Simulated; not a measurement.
# Mn2I4, PBE: a self-consistent calculation at fixed positions

Program: an electronic-structure code (development build), plane waves with its own PAW datasets. The cell is strained, with displaced atoms. It was generated, and needn't be a real material.

## Input

Lengths are in Å, energies in eV and positions fractional. Keys for the starting density, mixing and convergence are left out.

```yaml
crystal:
  lattice:
    - [5.729245, 3.573878, -0.016272]
    - [-1.998475, 3.727556, -0.02349]
    - [0.005917, -0.041051, 6.53406]
  atoms:
    - { symbol: Mn, position: [0.974285, 0.998271, 0.022912] }
    - { symbol: Mn, position: [0.505891, 0.539153, 0.007956] }
    - { symbol: I, position: [0.158976, 0.514693, 0.229867] }
    - { symbol: I, position: [0.72923, 0.005533, 0.237414] }
    - { symbol: I, position: [0.324839, 0.038192, 0.73886] }
    - { symbol: I, position: [0.832628, 0.544159, 0.721166] }
kpoints:
  mp_grid: { grid: [3, 4, 3], shift: [0.5, 0.0, 0.5] }
magnetization:
  spin_polarized: false
scf:
  occupations: { method: fermi_dirac }
  lower_state_search: "off"
hamiltonian:
  pseudopotentials: { kind: paw }
  xc: pbe
basis:
  ecutwfc: 420
```

## Result

- Free energy: -37845.9667 eV per cell, -6307.6611 eV per atom (its zero depends on the PAW datasets)
- Energy extrapolated to zero smearing: -37845.7466 eV per cell
- Valence electrons: 98
- k-points at the start of the run: 19
- Spin: not polarised

Electrons near each atom are the smooth valence density's integral over a sphere (radii in Å: Mn 1.40, I 1.40). The spheres may overlap, only waves up to 11 Å⁻¹ are summed, and the values aren't ionic charges.

| Atom | Electrons |
|---|---|
| Mn 1 | 14.58 |
| Mn 2 | 13.95 |
| I 3 | 15.07 |
| I 4 | 15.26 |
| I 5 | 15.03 |
| I 6 | 15.04 |

Long-wave Fourier components of the smooth valence density, as its integral over the cell times exp(-iG·r), in electrons:

| h k l | d, Å | Re | Im |
|---|---|---|---|
| 1 0 0 | 6.738 | 6.66 | 4.61 |
| 0 0 1 | 6.534 | 26.5 | -2.65 |
| 1 0 -1 | 4.700 | -3.07 | 7.02 |
| 1 0 1 | 4.681 | 2.64 | -5.28 |
| 0 1 0 | 4.220 | 0.58 | 4.33 |
| 1 1 0 | 3.687 | -0.16 | 3.76 |
| 0 1 -1 | 3.563 | 0.53 | 3.57 |
| 0 1 1 | 3.527 | 1.41 | 1.66 |
| 1 -1 0 | 3.476 | 8.02 | 2.09 |
| 2 0 0 | 3.369 | -5.86 | 8.30 |
| 0 0 2 | 3.267 | -20.7 | -14.1 |
| 1 1 -1 | 3.228 | -13.6 | 13.6 |
| 1 1 1 | 3.194 | 57.3 | -7.83 |
| 1 -1 1 | 3.078 | 58.6 | 9.22 |

This state isn't known to be the ground state.
